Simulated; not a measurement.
# Hg4Cs2, PBE: a self-consistent calculation at fixed positions

Program: an electronic-structure code (development build), plane waves with its own PAW datasets. The cell is a known structure type with other elements put in, then strained and with its atoms displaced. It was generated, and needn't be a real material.

## Input

Lengths are in Å, energies in eV and positions fractional. Keys for the starting density, mixing and convergence are left out.

```yaml
crystal:
  lattice:
    - [0.066118, 5.386519, 0.007161]
    - [4.279515, -2.635279, 4.920024]
    - [4.136881, 2.739069, -4.72722]
  atoms:
    - { symbol: Hg, position: [0.395596, 0.301128, 0.077096] }
    - { symbol: Hg, position: [0.320518, 0.911799, 0.696533] }
    - { symbol: Hg, position: [0.738439, 0.070929, 0.219051] }
    - { symbol: Hg, position: [0.674717, 0.751074, 0.880495] }
    - { symbol: Cs, position: [0.006068, 0.609846, 0.285482] }
    - { symbol: Cs, position: [0.01303, 0.205315, 0.729314] }
kpoints:
  mp_grid: { grid: [4, 3, 3], shift: [0.5, 0.0, 0.5] }
magnetization:
  spin_polarized: false
scf:
  occupations: { method: fermi_dirac }
  lower_state_search: "off"
hamiltonian:
  pseudopotentials: { kind: paw }
  xc: pbe
basis:
  ecutwfc: 420
```

## Result

- Free energy: -66595.6539 eV per cell, -11099.2756 eV per atom (its zero depends on the PAW datasets)
- Energy extrapolated to zero smearing: -66595.5927 eV per cell
- Valence electrons: 98
- k-points at the start of the run: 18
- Spin: not polarised

Electrons near each atom are the smooth valence density's integral over a sphere (radii in Å: Hg 1.40, Cs 1.40). The spheres may overlap, only waves up to 11 Å⁻¹ are summed, and the values aren't ionic charges.

| Atom | Electrons |
|---|---|
| Hg 1 | 18.56 |
| Hg 2 | 18.57 |
| Hg 3 | 18.57 |
| Hg 4 | 18.59 |
| Cs 5 | 6.70 |
| Cs 6 | 6.74 |

Long-wave Fourier components of the smooth valence density, as its integral over the cell times exp(-iG·r), in electrons:

| h k l | d, Å | Re | Im |
|---|---|---|---|
| 0 1 0 | 6.483 | 22.6 | 0.39 |
| 0 0 1 | 6.204 | 24.0 | 3.30 |
| 0 1 -1 | 4.824 | 19.3 | -13.0 |
| 1 0 0 | 4.706 | -17.6 | 5.45 |
| 1 -1 1 | 4.699 | 30.8 | 7.92 |
| 1 0 1 | 4.586 | -1.12 | 5.43 |
| 1 -1 0 | 4.485 | 3.78 | 5.34 |
| 0 1 1 | 4.204 | -29.4 | 0.36 |
| 1 1 0 | 3.367 | -12.1 | 4.69 |
| 1 -2 1 | 3.322 | 33.7 | 0.47 |
| 1 -1 2 | 3.282 | 12.7 | 0.55 |
| 1 0 -1 | 3.249 | -25.9 | 11.7 |
| 0 2 0 | 3.241 | -11.9 | 4.50 |
| 1 1 1 | 3.205 | 28.3 | 7.06 |

This state isn't known to be the ground state.
